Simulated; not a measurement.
# SeS3GaInCd, a composed functional: a self-consistent calculation at fixed positions

Program: an electronic-structure code (development build), plane waves with its own PAW datasets. The cell is a crystal's, with a point defect. It was generated, and needn't be a real material.

## Input

Lengths are in Å, energies in eV and positions fractional. Keys for the starting density, mixing and convergence are left out.

```yaml
crystal:
  lattice:
    - [3.972796, 0.019865, -0.207784]
    - [-1.969194, 3.330488, 0.203659]
    - [-0.675364, 0.37444, 13.11494]
  atoms:
    - { symbol: Se, position: [0.954486, 0.871446, 0.339815] }
    - { symbol: S, position: [0.364521, 0.707272, 0.093016] }
    - { symbol: Ga, position: [0.321984, 0.695778, 0.285758] }
    - { symbol: In, position: [0.276572, 0.751385, 0.775648] }
    - { symbol: Cd, position: [0.046622, 0.012918, 0.55041] }
    - { symbol: S, position: [0.753604, 0.341558, 0.935452] }
    - { symbol: S, position: [0.418207, 0.759733, 0.597139] }
kpoints:
  mp_grid: { grid: [5, 5, 2], shift: [0.0, 0.5, 0.5] }
magnetization:
  spin_polarized: false
scf:
  occupations: { method: methfessel_paxton, width: 0.046 }
  lower_state_search: "off"
hamiltonian:
  pseudopotentials: { kind: paw }
  xc: { exchange: { b88: 0.72, rpbe: 0.28 }, correlation: vwn5 }
basis:
  ecutwfc: 420
```

## Result

- Free energy: -26104.8574 eV per cell, -3729.2653 eV per atom (its zero depends on the PAW datasets)
- Energy extrapolated to zero smearing: -26104.8575 eV per cell
- Valence electrons: 80
- k-points at the start of the run: 25
- Spin: not polarised

Electrons near each atom are the smooth valence density's integral over a sphere (radii in Å: Se 1.40, S 1.32, Ga 1.40, In 1.40, Cd 1.40). The spheres may overlap, only waves up to 11 Å⁻¹ are summed, and the values aren't ionic charges.

| Atom | Electrons |
|---|---|
| Se 1 | 15.40 |
| S 2 | 4.97 |
| Ga 3 | 12.34 |
| In 4 | 11.37 |
| Cd 5 | 19.10 |
| S 6 | 4.95 |
| S 7 | 5.77 |

Long-wave Fourier components of the smooth valence density, as its integral over the cell times exp(-iG·r), in electrons:

| h k l | d, Å | Re | Im |
|---|---|---|---|
| 0 0 1 | 13.044 | -22.2 | -4.74 |
| 0 0 2 | 6.522 | -5.64 | 5.38 |
| 0 0 3 | 4.348 | 7.29 | 15.0 |
| 1 0 0 | 3.425 | 14.8 | -18.7 |
| 1 -1 0 | 3.381 | 3.43 | 2.83 |
| 1 -1 -1 | 3.372 | -22.8 | 10.0 |
| 1 0 -1 | 3.363 | -19.8 | 7.93 |
| 0 1 0 | 3.336 | 17.0 | 28.1 |
| 0 1 1 | 3.279 | -10.3 | -5.81 |
| 1 0 1 | 3.265 | -15.4 | 2.08 |
| 0 0 4 | 3.261 | 4.45 | -35.7 |
| 0 1 -1 | 3.187 | -27.8 | -7.16 |
| 1 -1 1 | 3.183 | -18.2 | -3.41 |
| 1 -1 -2 | 3.159 | 11.7 | -3.03 |

This state isn't known to be the ground state.
